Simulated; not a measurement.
# NBiCa3, PBEsol: a self-consistent calculation at fixed positions

Program: an electronic-structure code (development build), plane waves with its own PAW datasets. The cell is strained, with displaced atoms. It was generated, and needn't be a real material.

## Input

Lengths are in Å, energies in eV and positions fractional. Keys for the starting density, mixing and convergence are left out.

```yaml
crystal:
  lattice:
    - [4.856132, 0.071104, 0.110025]
    - [0.071104, 4.910331, -0.053307]
    - [0.110025, -0.053307, 5.076756]
  atoms:
    - { symbol: "N", position: [0.544133, 0.528054, 0.473002] }
    - { symbol: Bi, position: [0.946843, 0.991265, 0.040565] }
    - { symbol: Ca, position: [0.051372, 0.515155, 0.500376] }
    - { symbol: Ca, position: [0.425605, 0.01826, 0.490768] }
    - { symbol: Ca, position: [0.501308, 0.494326, 0.964103] }
kpoints:
  mp_grid: { grid: [4, 4, 4], shift: [0.5, 0.0, 0.0] }
magnetization:
  spin_polarized: false
scf:
  occupations: { method: fermi_dirac, width: 0.0167 }
  lower_state_search: "off"
hamiltonian:
  pseudopotentials: { kind: paw }
  xc: pbesol
basis:
  ecutwfc: 420
```

## Result

- Free energy: -18006.0386 eV per cell, -3601.2077 eV per atom (its zero depends on the PAW datasets)
- Energy extrapolated to zero smearing: -18006.0386 eV per cell
- Valence electrons: 50
- k-points at the start of the run: 32
- Spin: not polarised

Electrons near each atom are the smooth valence density's integral over a sphere (radii in Å: N 1.02, Bi 1.40, Ca 1.40). The spheres may overlap, only waves up to 11 Å⁻¹ are summed, and the values aren't ionic charges.

| Atom | Electrons |
|---|---|
| N 1 | 4.66 |
| Bi 2 | 12.97 |
| Ca 3 | 8.56 |
| Ca 4 | 8.52 |
| Ca 5 | 8.49 |

Long-wave Fourier components of the smooth valence density, as its integral over the cell times exp(-iG·r), in electrons:

| h k l | d, Å | Re | Im |
|---|---|---|---|
| 0 0 1 | 5.072 | -1.08 | -2.48 |
| 0 1 0 | 4.908 | -0.59 | 1.04 |
| 1 0 0 | 4.851 | -0.68 | -0.73 |
| 1 0 1 | 3.587 | 6.69 | 4.19 |
| 0 1 -1 | 3.567 | 6.61 | 3.20 |
| 1 1 0 | 3.503 | 6.81 | 2.30 |
| 0 1 1 | 3.488 | 6.95 | -3.75 |
| 1 0 -1 | 3.430 | 4.88 | 9.20 |
| 1 -1 0 | 3.400 | 7.53 | -0.19 |
| 1 1 1 | 2.905 | 19.5 | 3.29 |
| 1 -1 1 | 2.887 | 19.1 | 2.94 |
| 1 1 -1 | 2.860 | 18.6 | 4.73 |
| 1 -1 -1 | 2.765 | 17.7 | 4.53 |
| 0 0 2 | 2.536 | 22.3 | 0.48 |

This state isn't known to be the ground state.
